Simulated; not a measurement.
# Zn2Ba2Sn2, r2SCAN: a self-consistent calculation at fixed positions

Program: an electronic-structure code (development build), plane waves with its own PAW datasets. The cell is a known structure type with other elements put in, at an estimated volume. It was generated, and needn't be a real material.

## Input

Lengths are in Å, energies in eV and positions fractional. Keys for the starting density, mixing and convergence are left out.

```yaml
crystal:
  lattice:
    - [4.81486, 0.0, 0.0]
    - [0.0, 4.81486, 0.0]
    - [0.0, 0.0, 8.218468]
  atoms:
    - { symbol: Zn, position: [0.0, 0.0, 0.0] }
    - { symbol: Zn, position: [0.5, 0.5, 0.0] }
    - { symbol: Ba, position: [0.5, 0.0, 0.661] }
    - { symbol: Ba, position: [0.0, 0.5, 0.339] }
    - { symbol: Sn, position: [0.5, 0.0, 0.205] }
    - { symbol: Sn, position: [0.0, 0.5, 0.795] }
kpoints:
  mp_grid: { grid: [4, 4, 3], shift: [0.5, 0.5, 0.0] }
magnetization:
  spin_polarized: false
scf:
  occupations: { method: fermi_dirac, width: 0.0137 }
  lower_state_search: "off"
hamiltonian:
  pseudopotentials: { kind: paw }
  xc: r2scan
basis:
  ecutwfc: 500
```

## Result

- Free energy: -30660.7256 eV per cell, -5110.1209 eV per atom (its zero depends on the PAW datasets)
- Energy extrapolated to zero smearing: -30660.7256 eV per cell
- Valence electrons: 72
- k-points at the start of the run: 6
- Spin: not polarised

Electrons near each atom are the smooth valence density's integral over a sphere (radii in Å: Zn 1.40, Ba 1.40, Sn 1.40). The spheres may overlap, only waves up to 11 Å⁻¹ are summed, and the values aren't ionic charges.

| Atom | Electrons |
|---|---|
| Zn 1 | 11.00 |
| Zn 2 | 11.00 |
| Ba 3 | 7.36 |
| Ba 4 | 7.36 |
| Sn 5 | 12.26 |
| Sn 6 | 12.26 |

Long-wave Fourier components of the smooth valence density, as the integral over the cell of the density times exp(-iG·r), in electrons:

| h k l | d, Å | Re | Im |
|---|---|---|---|
| 0 0 1 | 8.219 | 21.1 | 0.00 |
| 0 1 1 | 4.154 | 0.00 | -10.8 |
| 0 1 -1 | 4.154 | 0.00 | 10.8 |
| 1 0 1 | 4.154 | 0.00 | 10.8 |
| 1 0 -1 | 4.154 | 0.00 | -10.8 |
| 0 0 2 | 4.109 | -2.88 | 0.00 |
| 1 1 0 | 3.405 | -8.48 | 0.00 |
| 1 -1 0 | 3.405 | -8.48 | 0.00 |
| 1 1 1 | 3.145 | 16.6 | 0.00 |
| 1 1 -1 | 3.145 | 16.6 | 0.00 |
| 1 -1 1 | 3.145 | 16.6 | 0.00 |
| 1 -1 -1 | 3.145 | 16.6 | 0.00 |
| 0 1 2 | 3.126 | 0.00 | -15.5 |
| 0 1 -2 | 3.126 | 0.00 | 15.5 |

This state isn't known to be the ground state.
